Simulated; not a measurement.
# S4GeHgCu2, PBE: a self-consistent calculation at fixed positions

Program: an electronic-structure code (development build), plane waves with its own PAW datasets. The cell is strained, with displaced atoms. It was generated, and needn't be a real material.

## Input

Lengths are in Å, energies in eV and positions fractional. Keys for the starting density, mixing and convergence are left out.

```yaml
crystal:
  lattice:
    - [0.106273, 5.306187, 0.043128]
    - [5.339231, 0.106273, 0.043655]
    - [2.680816, 2.664801, -5.121724]
  atoms:
    - { symbol: S, position: [0.394497, 0.40731, 0.736563] }
    - { symbol: S, position: [0.608141, 0.142622, 0.265871] }
    - { symbol: S, position: [0.868896, 0.856508, 0.734365] }
    - { symbol: S, position: [0.141887, 0.605495, 0.26781] }
    - { symbol: Ge, position: [0.510771, 0.500964, 0.996417] }
    - { symbol: Hg, position: [0.00243, 0.989974, 0.990701] }
    - { symbol: Cu, position: [0.751392, 0.248233, 0.506764] }
    - { symbol: Cu, position: [0.252406, 0.744732, 0.497805] }
kpoints:
  mp_grid: { grid: [4, 4, 4], shift: [0.0, 0.0, 0.5] }
magnetization:
  spin_polarized: false
scf:
  occupations: { method: fermi_dirac }
  lower_state_search: "off"
hamiltonian:
  pseudopotentials: { kind: paw }
  xc: pbe
basis:
  ecutwfc: 420
```

## Result

- Free energy: -34968.6282 eV per cell, -4371.0785 eV per atom (its zero depends on the PAW datasets)
- Energy extrapolated to zero smearing: -34968.6271 eV per cell
- Valence electrons: 96
- k-points at the start of the run: 32
- Spin: not polarised

Electrons near each atom are the smooth valence density's integral over a sphere (radii in Å: S 1.32, Ge 1.40, Hg 1.40, Cu 1.40). The spheres may overlap, only waves up to 11 Å⁻¹ are summed, and the values aren't ionic charges.

| Atom | Electrons |
|---|---|
| S 1 | 5.59 |
| S 2 | 5.56 |
| S 3 | 5.64 |
| S 4 | 5.59 |
| Ge 5 | 13.46 |
| Hg 6 | 18.82 |
| Cu 7 | 18.94 |
| Cu 8 | 19.10 |

Long-wave Fourier components of the smooth valence density, as its integral over the cell times exp(-iG·r), in electrons:

| h k l | d, Å | Re | Im |
|---|---|---|---|
| 0 0 1 | 5.164 | -7.44 | 1.74 |
| 0 1 0 | 4.771 | 2.56 | 1.37 |
| 1 0 0 | 4.747 | 3.39 | 0.40 |
| 0 1 1 | 4.710 | 4.23 | 1.46 |
| 1 0 1 | 4.687 | 2.63 | 1.42 |
| 1 1 1 | 3.838 | -6.42 | 0.38 |
| 1 -1 0 | 3.688 | -6.52 | -0.65 |
| 1 1 0 | 3.115 | 52.7 | 11.2 |
| 1 1 2 | 3.047 | 50.8 | -9.22 |
| 1 -1 1 | 3.002 | 51.2 | 8.24 |
| 1 -1 -1 | 3.002 | 51.1 | -13.4 |
| 0 1 -1 | 2.914 | 3.42 | 0.39 |
| 1 0 -1 | 2.908 | 4.38 | -0.14 |
| 0 1 2 | 2.872 | 1.71 | 1.57 |

This state isn't known to be the ground state.
